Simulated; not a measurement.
# Cd2P2Sc, PBE: a self-consistent calculation at fixed positions

Program: an electronic-structure code (development build), plane waves with its own PAW datasets. The cell is disordered. It was generated, and needn't be a real material.

## Input

Lengths are in Å, energies in eV and positions fractional. Keys for the starting density, mixing and convergence are left out.

```yaml
crystal:
  lattice:
    - [5.729913, 1.21593, 0.616138]
    - [0.862502, 4.881175, -0.730763]
    - [1.245878, -0.148083, 4.614438]
  atoms:
    - { symbol: Cd, position: [0.526619, 0.514883, 0.070235] }
    - { symbol: Cd, position: [0.888541, 0.296734, 0.386038] }
    - { symbol: P, position: [0.055914, 0.81448, 0.603884] }
    - { symbol: P, position: [0.997795, 0.715412, 0.114465] }
    - { symbol: Sc, position: [0.443759, 0.005968, 0.707472] }
kpoints:
  mp_grid: { grid: [4, 4, 4], shift: [0.5, 0.0, 0.5] }
magnetization:
  spin_polarized: false
scf:
  occupations: { method: fermi_dirac, width: 0.0693 }
  lower_state_search: "off"
hamiltonian:
  pseudopotentials: { kind: paw }
  xc: pbe
basis:
  ecutwfc: 420
```

## Result

- Free energy: -20155.3937 eV per cell, -4031.0787 eV per atom (its zero depends on the PAW datasets)
- Energy extrapolated to zero smearing: -20155.3587 eV per cell
- Valence electrons: 61
- k-points at the start of the run: 32
- Spin: not polarised

Electrons near each atom are the smooth valence density's integral over a sphere (radii in Å: Cd 1.40, P 1.39, Sc 1.40). The spheres may overlap, only waves up to 11 Å⁻¹ are summed, and the values aren't ionic charges.

| Atom | Electrons |
|---|---|
| Cd 1 | 18.71 |
| Cd 2 | 18.72 |
| P 3 | 4.37 |
| P 4 | 4.34 |
| Sc 5 | 9.24 |

Long-wave Fourier components of the smooth valence density, as its integral over the cell times exp(-iG·r), in electrons:

| h k l | d, Å | Re | Im |
|---|---|---|---|
| 1 0 0 | 4.993 | -5.07 | 9.74 |
| 0 1 0 | 4.494 | -12.5 | -8.44 |
| 1 1 0 | 4.404 | 16.1 | -16.4 |
| 0 0 1 | 4.298 | 0.20 | -9.98 |
| 1 0 1 | 4.271 | -10.5 | -12.5 |
| 0 1 -1 | 3.670 | -4.98 | -5.00 |
| 1 1 1 | 3.233 | 0.62 | -6.93 |
| 1 -1 1 | 2.975 | 28.3 | -9.21 |
| 1 1 -1 | 2.940 | 15.1 | 20.4 |
| 1 -1 0 | 2.798 | -3.60 | 0.98 |
| 0 1 1 | 2.742 | -17.9 | 24.0 |
| 1 0 -1 | 2.735 | -25.4 | 3.06 |
| 2 1 0 | 2.733 | 5.14 | 5.06 |
| 2 0 1 | 2.714 | 11.4 | -15.7 |

This state isn't known to be the ground state.
